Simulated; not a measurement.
# S7OSc4K2Cu2, a composed functional: a self-consistent calculation at fixed positions

Program: an electronic-structure code (development build), plane waves with its own PAW datasets. The cell is a crystal's, with a point defect. It was generated, and needn't be a real material.

## Input

Lengths are in Å, energies in eV and positions fractional. Keys for the starting density, mixing and convergence are left out.

```yaml
crystal:
  lattice:
    - [3.903138, -0.053158, 0.007588]
    - [2.041492, -6.519736, -0.059012]
    - [-0.026218, -0.128287, -13.35571]
  atoms:
    - { symbol: S, position: [0.376449, 0.111839, 0.74297] }
    - { symbol: O, position: [0.549382, 0.867297, 0.259618] }
    - { symbol: Sc, position: [0.382851, 0.248218, 0.925299] }
    - { symbol: Sc, position: [0.594959, 0.708527, 0.445563] }
    - { symbol: Sc, position: [0.587559, 0.762357, 0.056698] }
    - { symbol: Sc, position: [0.426214, 0.253378, 0.542116] }
    - { symbol: K, position: [0.149864, 0.782878, 0.747302] }
    - { symbol: K, position: [0.872198, 0.257231, 0.232126] }
    - { symbol: Cu, position: [0.753567, 0.323694, 0.738582] }
    - { symbol: Cu, position: [0.22056, 0.654793, 0.246399] }
    - { symbol: S, position: [0.238754, 0.474769, 0.389809] }
    - { symbol: S, position: [0.738164, 0.531753, 0.904042] }
    - { symbol: S, position: [0.696342, 0.479105, 0.608817] }
    - { symbol: S, position: [0.306102, 0.488988, 0.113535] }
    - { symbol: S, position: [0.978693, 0.981522, 0.976492] }
    - { symbol: S, position: [0.958723, 0.002251, 0.489807] }
kpoints:
  mp_grid: { grid: [5, 3, 2], shift: [0.5, 0.0, 0.5] }
magnetization:
  spin_polarized: false
scf:
  occupations: { method: fermi_dirac, width: 0.0123 }
  lower_state_search: "off"
hamiltonian:
  pseudopotentials: { kind: paw }
  xc: { exchange: r2scan, correlation: pbesol }
basis:
  ecutwfc: 500
```

## Result

- Free energy: -31892.8189 eV per cell, -1993.3012 eV per atom (its zero depends on the PAW datasets)
- Energy extrapolated to zero smearing: -31892.8189 eV per cell
- Valence electrons: 148
- k-points at the start of the run: 15
- Spin: not polarised

Electrons near each atom are the smooth valence density's integral over a sphere (radii in Å: S 1.32, O 0.95, Sc 1.40, K 1.40, Cu 1.40). The spheres may overlap, only waves up to 11 Å⁻¹ are summed, and the values aren't ionic charges.

| Atom | Electrons |
|---|---|
| S 1 | 5.47 |
| O 2 | 5.47 |
| Sc 3 | 9.31 |
| Sc 4 | 9.29 |
| Sc 5 | 9.32 |
| Sc 6 | 9.65 |
| K 7 | 7.91 |
| K 8 | 7.89 |
| Cu 9 | 18.93 |
| Cu 10 | 18.72 |
| S 11 | 5.56 |
| S 12 | 5.41 |
| S 13 | 5.80 |
| S 14 | 5.57 |
| S 15 | 5.44 |
| S 16 | 5.42 |

Long-wave Fourier components of the smooth valence density, as its integral over the cell times exp(-iG·r), in electrons:

| h k l | d, Å | Re | Im |
|---|---|---|---|
| 0 0 1 | 13.354 | -1.39 | 0.05 |
| 0 0 2 | 6.677 | -19.0 | -0.56 |
| 0 1 0 | 6.490 | -20.8 | -1.05 |
| 0 1 1 | 5.882 | 37.1 | 8.90 |
| 0 1 -1 | 5.793 | -31.8 | -1.62 |
| 0 1 2 | 4.700 | 10.1 | 2.91 |
| 0 1 -2 | 4.610 | 13.9 | -1.79 |
| 0 0 3 | 4.451 | -2.21 | 2.61 |
| 1 1 0 | 3.765 | 20.7 | 0.33 |
| 1 0 0 | 3.709 | -16.0 | 0.02 |
| 0 1 3 | 3.704 | 2.81 | 1.15 |
| 0 1 -3 | 3.638 | -1.11 | 3.66 |
| 1 1 1 | 3.626 | 5.99 | 4.27 |
| 1 1 -1 | 3.623 | -12.7 | -5.94 |

This state isn't known to be the ground state.
